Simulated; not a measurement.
# HoInAg2, r2SCAN: a self-consistent calculation at fixed positions

Program: an electronic-structure code (development build), plane waves with its own PAW datasets. The cell is strained, with displaced atoms. It was generated, and needn't be a real material.

## Input

Lengths are in Å, energies in eV and positions fractional. Keys for the starting density, mixing and convergence are left out.

```yaml
crystal:
  lattice:
    - [0.018364, 3.599054, 3.562879]
    - [3.555945, 0.024945, 3.556298]
    - [3.573501, 3.61003, 0.007388]
  atoms:
    - { symbol: Ho, position: [0.003437, 0.048248, 0.954768] }
    - { symbol: In, position: [0.51336, 0.538195, 0.440455] }
    - { symbol: Ag, position: [0.250604, 0.228086, 0.261431] }
    - { symbol: Ag, position: [0.795419, 0.758071, 0.748495] }
kpoints:
  mp_grid: { grid: [5, 5, 4], shift: [0.0, 0.0, 0.0] }
magnetization:
  spin_polarized: false
scf:
  occupations: { method: fermi_dirac }
  lower_state_search: standard
hamiltonian:
  pseudopotentials: { kind: paw }
  xc: r2scan
basis:
  ecutwfc: 500
```

## Result

- Free energy: -32148.8439 eV per cell, -8037.2110 eV per atom (its zero depends on the PAW datasets)
- Energy extrapolated to zero smearing: -32148.6261 eV per cell
- Valence electrons: 72
- k-points at the start of the run: 51
- Spin: not polarised

Electrons near each atom are the smooth valence density's integral over a sphere (radii in Å: Ho 1.40, In 1.40, Ag 1.40). The spheres may overlap, only waves up to 11 Å⁻¹ are summed, and the values aren't ionic charges.

| Atom | Electrons |
|---|---|
| Ho 1 | 18.88 |
| In 2 | 11.43 |
| Ag 3 | 18.10 |
| Ag 4 | 18.10 |

Long-wave Fourier components of the smooth valence density, as its integral over the cell times exp(-iG·r), in electrons:

| h k l | d, Å | Re | Im |
|---|---|---|---|
| 1 1 1 | 4.139 | 0.80 | -0.36 |
| 0 0 1 | 4.128 | 5.39 | 1.09 |
| 1 0 0 | 4.111 | 10.8 | -0.16 |
| 0 1 0 | 4.101 | 8.98 | -2.44 |
| 1 0 1 | 3.592 | -4.85 | 11.4 |
| 1 1 0 | 3.556 | -4.87 | -4.79 |
| 0 1 1 | 3.555 | -4.59 | 0.53 |
| 1 1 2 | 2.540 | 38.8 | 1.95 |
| 2 1 1 | 2.532 | 38.1 | -6.62 |
| 0 1 -1 | 2.522 | 36.6 | -8.58 |
| 1 2 1 | 2.514 | 38.1 | -7.02 |
| 1 -1 0 | 2.514 | 39.0 | 0.20 |
| 1 0 -1 | 2.514 | 38.2 | -8.76 |
| 2 1 2 | 2.170 | 10.2 | -1.12 |

This state isn't known to be the ground state.
